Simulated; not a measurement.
# P4Si2Ge4, PBE0: a self-consistent calculation at fixed positions

Program: an electronic-structure code (development build), plane waves with its own PAW datasets. The cell is a known structure type with other elements put in, at an estimated volume. It was generated, and needn't be a real material.

## Input

Lengths are in Å, energies in eV and positions fractional. Keys for the starting density, mixing and convergence are left out.

```yaml
crystal:
  lattice:
    - [0.0, 0.0, 5.339214]
    - [5.998299, -3.148223, 2.669607]
    - [5.998299, 3.148223, -2.669607]
  atoms:
    - { symbol: P, position: [0.3356, 0.0173, 0.6885] }
    - { symbol: P, position: [0.6644, 0.9827, 0.3115] }
    - { symbol: P, position: [0.1644, 0.6885, 0.0173] }
    - { symbol: P, position: [0.8356, 0.3115, 0.9827] }
    - { symbol: Si, position: [0.25, 0.5, 0.5] }
    - { symbol: Si, position: [0.75, 0.5, 0.5] }
    - { symbol: Ge, position: [0.3458, 0.7452, 0.4368] }
    - { symbol: Ge, position: [0.6542, 0.2548, 0.5632] }
    - { symbol: Ge, position: [0.1542, 0.4368, 0.7452] }
    - { symbol: Ge, position: [0.8458, 0.5632, 0.2548] }
kpoints:
  mp_grid: { grid: [3, 2, 2], shift: [0, 0, 0] }
magnetization:
  spin_polarized: false
scf:
  occupations: { method: fermi_dirac }
hamiltonian:
  pseudopotentials: { kind: paw }
  xc: pbe0
basis:
  ecutwfc: 420
```

## Result

The hybrid ran on the mesh above. Its free energy and density were then corrected to a 5×3×3 mesh, by adding the change that a PBE run showed between the two meshes.

- Free energy: -21457.4072 eV per cell, -2145.7407 eV per atom (its zero depends on the PAW datasets)
- Valence electrons: 84
- k-points at the start of the run: 6
- Spin: not polarised

Electrons near each atom are the smooth valence density's integral over a sphere (radii in Å: P 1.39, Si 1.40, Ge 1.40). The spheres may overlap, only waves up to 11 Å⁻¹ are summed, and the values aren't ionic charges.

| Atom | Electrons |
|---|---|
| P 1 | 3.88 |
| P 2 | 3.88 |
| P 3 | 3.88 |
| P 4 | 3.88 |
| Si 5 | 5.45 |
| Si 6 | 5.45 |
| Ge 7 | 13.50 |
| Ge 8 | 13.50 |
| Ge 9 | 13.50 |
| Ge 10 | 13.50 |

Long-wave Fourier components of the smooth valence density, as its integral over the cell times exp(-iG·r), in electrons:

| h k l | d, Å | Re | Im |
|---|---|---|---|
| 0 1 1 | 5.998 | 22.4 | 0.00 |
| 0 0 1 | 5.575 | -24.4 | 0.00 |
| 0 1 0 | 5.575 | -24.4 | 0.00 |
| 0 1 2 | 3.376 | -3.67 | 0.00 |
| 0 2 1 | 3.376 | -3.67 | 0.00 |
| 1 0 -2 | 3.369 | -23.8 | 0.00 |
| 1 1 1 | 3.369 | -23.7 | 0.00 |
| 1 2 0 | 3.369 | 23.8 | 0.00 |
| 1 -1 -1 | 3.369 | 23.7 | 0.00 |
| 1 -1 -2 | 3.201 | -0.02 | 0.00 |
| 1 2 1 | 3.201 | 0.02 | 0.00 |
| 0 1 -1 | 3.148 | -14.9 | 0.00 |
| 0 2 2 | 2.999 | -28.2 | 0.00 |
| 0 0 2 | 2.788 | -2.66 | 0.00 |

This state isn't known to be the ground state.
